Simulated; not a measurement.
# Ag4Bi2, PBE: a self-consistent calculation at fixed positions

Program: an electronic-structure code (development build), plane waves with its own PAW datasets. The cell is a known structure type with other elements put in, then strained and with its atoms displaced. It was generated, and needn't be a real material.

## Input

Lengths are in Å, energies in eV and positions fractional. Keys for the starting density, mixing and convergence are left out.

```yaml
crystal:
  lattice:
    - [4.213952, -0.004774, 0.000531]
    - [-0.004774, 4.227728, 0.009126]
    - [0.000811, 0.013925, 6.458713]
  atoms:
    - { symbol: Ag, position: [0.940308, 0.970609, 0.031443] }
    - { symbol: Ag, position: [0.590276, 0.51746, 0.993956] }
    - { symbol: Bi, position: [0.483311, 0.960143, 0.685204] }
    - { symbol: Bi, position: [0.076836, 0.46497, 0.265706] }
    - { symbol: Ag, position: [0.526722, 0.959948, 0.25759] }
    - { symbol: Ag, position: [0.033676, 0.552115, 0.726276] }
kpoints:
  mp_grid: { grid: [4, 4, 3], shift: [0.5, 0.5, 0.0] }
magnetization:
  spin_polarized: false
scf:
  occupations: { method: fermi_dirac }
  lower_state_search: "off"
hamiltonian:
  pseudopotentials: { kind: paw }
  xc: pbe
basis:
  ecutwfc: 420
```

## Result

- Free energy: -55150.9448 eV per cell, -9191.8241 eV per atom (its zero depends on the PAW datasets)
- Energy extrapolated to zero smearing: -55150.9042 eV per cell
- Valence electrons: 106
- k-points at the start of the run: 24
- Spin: not polarised

Electrons near each atom are the smooth valence density's integral over a sphere (radii in Å: Ag 1.40, Bi 1.40). The spheres may overlap, only waves up to 11 Å⁻¹ are summed, and the values aren't ionic charges.

| Atom | Electrons |
|---|---|
| Ag 1 | 18.68 |
| Ag 2 | 18.55 |
| Bi 3 | 12.98 |
| Bi 4 | 13.07 |
| Ag 5 | 18.50 |
| Ag 6 | 18.29 |

Long-wave Fourier components of the smooth valence density, as its integral over the cell times exp(-iG·r), in electrons:

| h k l | d, Å | Re | Im |
|---|---|---|---|
| 0 0 1 | 6.459 | 24.4 | -3.88 |
| 0 1 0 | 4.228 | 0.09 | 13.5 |
| 1 0 0 | 4.214 | 0.06 | 7.15 |
| 0 1 1 | 3.544 | -6.37 | -10.2 |
| 0 1 -1 | 3.530 | 2.89 | 15.3 |
| 1 0 1 | 3.530 | 5.02 | 21.4 |
| 1 0 -1 | 3.529 | -0.20 | 5.90 |
| 0 0 2 | 3.229 | -14.6 | -11.3 |
| 1 -1 0 | 2.988 | -14.1 | 6.69 |
| 1 1 0 | 2.981 | -17.8 | 3.55 |
| 1 -1 -1 | 2.715 | 16.8 | -0.12 |
| 1 1 1 | 2.710 | 22.6 | -0.47 |
| 1 -1 1 | 2.709 | 37.4 | -7.55 |
| 1 1 -1 | 2.703 | 25.3 | -2.13 |

This state isn't known to be the ground state.
